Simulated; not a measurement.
# Sr2Ta2F8, PBE: a self-consistent calculation at fixed positions

Program: an electronic-structure code (development build), plane waves with its own PAW datasets. The cell is a known structure type with other elements put in, then strained and with its atoms displaced. It was generated, and needn't be a real material.

## Input

Lengths are in Å, energies in eV and positions fractional. Keys for the starting density, mixing and convergence are left out.

```yaml
crystal:
  lattice:
    - [3.914203, -0.006312, -0.001079]
    - [1.968716, -7.201771, -0.016718]
    - [0.001545, -0.012592, -5.571169]
  atoms:
    - { symbol: Sr, position: [0.35243, 0.314553, 0.969097] }
    - { symbol: Sr, position: [0.66158, 0.68034, 0.48925] }
    - { symbol: Ta, position: [0.915033, 0.170527, 0.412666] }
    - { symbol: Ta, position: [0.064214, 0.815098, 0.908389] }
    - { symbol: F, position: [0.836388, 0.328124, 0.692794] }
    - { symbol: F, position: [0.200102, 0.689704, 0.192082] }
    - { symbol: F, position: [0.041399, 0.932655, 0.570859] }
    - { symbol: F, position: [0.951477, 0.069685, 0.073114] }
    - { symbol: F, position: [0.796316, 0.409149, 0.203659] }
    - { symbol: F, position: [0.196458, 0.584015, 0.711377] }
    - { symbol: F, position: [0.425894, 0.20053, 0.378642] }
    - { symbol: F, position: [0.584974, 0.853029, 0.856607] }
kpoints:
  mp_grid: { grid: [5, 3, 3], shift: [0.5, 0.5, 0.0] }
magnetization:
  spin_polarized: false
scf:
  occupations: { method: fermi_dirac }
  lower_state_search: "off"
hamiltonian:
  pseudopotentials: { kind: paw }
  xc: pbe
basis:
  ecutwfc: 420
```

## Result

- Free energy: -33422.9503 eV per cell, -2785.2459 eV per atom (its zero depends on the PAW datasets)
- Energy extrapolated to zero smearing: -33422.7867 eV per cell
- Valence electrons: 102
- k-points at the start of the run: 23
- Spin: not polarised

Electrons near each atom are the smooth valence density's integral over a sphere (radii in Å: Sr 1.40, Ta 1.40, F 0.96). The spheres may overlap, only waves up to 11 Å⁻¹ are summed, and the values aren't ionic charges.

| Atom | Electrons |
|---|---|
| Sr 1 | 8.15 |
| Sr 2 | 8.19 |
| Ta 3 | 12.23 |
| Ta 4 | 12.33 |
| F 5 | 6.81 |
| F 6 | 6.84 |
| F 7 | 6.85 |
| F 8 | 6.82 |
| F 9 | 6.78 |
| F 10 | 6.82 |
| F 11 | 6.87 |
| F 12 | 6.87 |

Long-wave Fourier components of the smooth valence density, as its integral over the cell times exp(-iG·r), in electrons:

| h k l | d, Å | Re | Im |
|---|---|---|---|
| 0 1 0 | 7.199 | 4.26 | -0.69 |
| 0 0 1 | 5.571 | -0.62 | 1.80 |
| 0 1 1 | 4.415 | -12.8 | 7.06 |
| 0 1 -1 | 4.396 | 13.5 | 6.86 |
| 1 1 0 | 3.780 | 19.4 | 2.54 |
| 1 0 0 | 3.774 | 17.6 | 1.48 |
| 0 2 0 | 3.599 | -18.1 | 2.00 |
| 1 1 1 | 3.131 | -4.82 | 5.94 |
| 1 1 -1 | 3.126 | 4.21 | 13.5 |
| 1 0 -1 | 3.126 | -2.45 | -8.64 |
| 1 0 1 | 3.124 | 2.83 | -6.67 |
| 1 2 0 | 3.038 | -0.99 | 0.90 |
| 0 2 1 | 3.029 | -13.8 | 15.8 |
| 1 -1 0 | 3.028 | -1.79 | 0.31 |

This state isn't known to be the ground state.
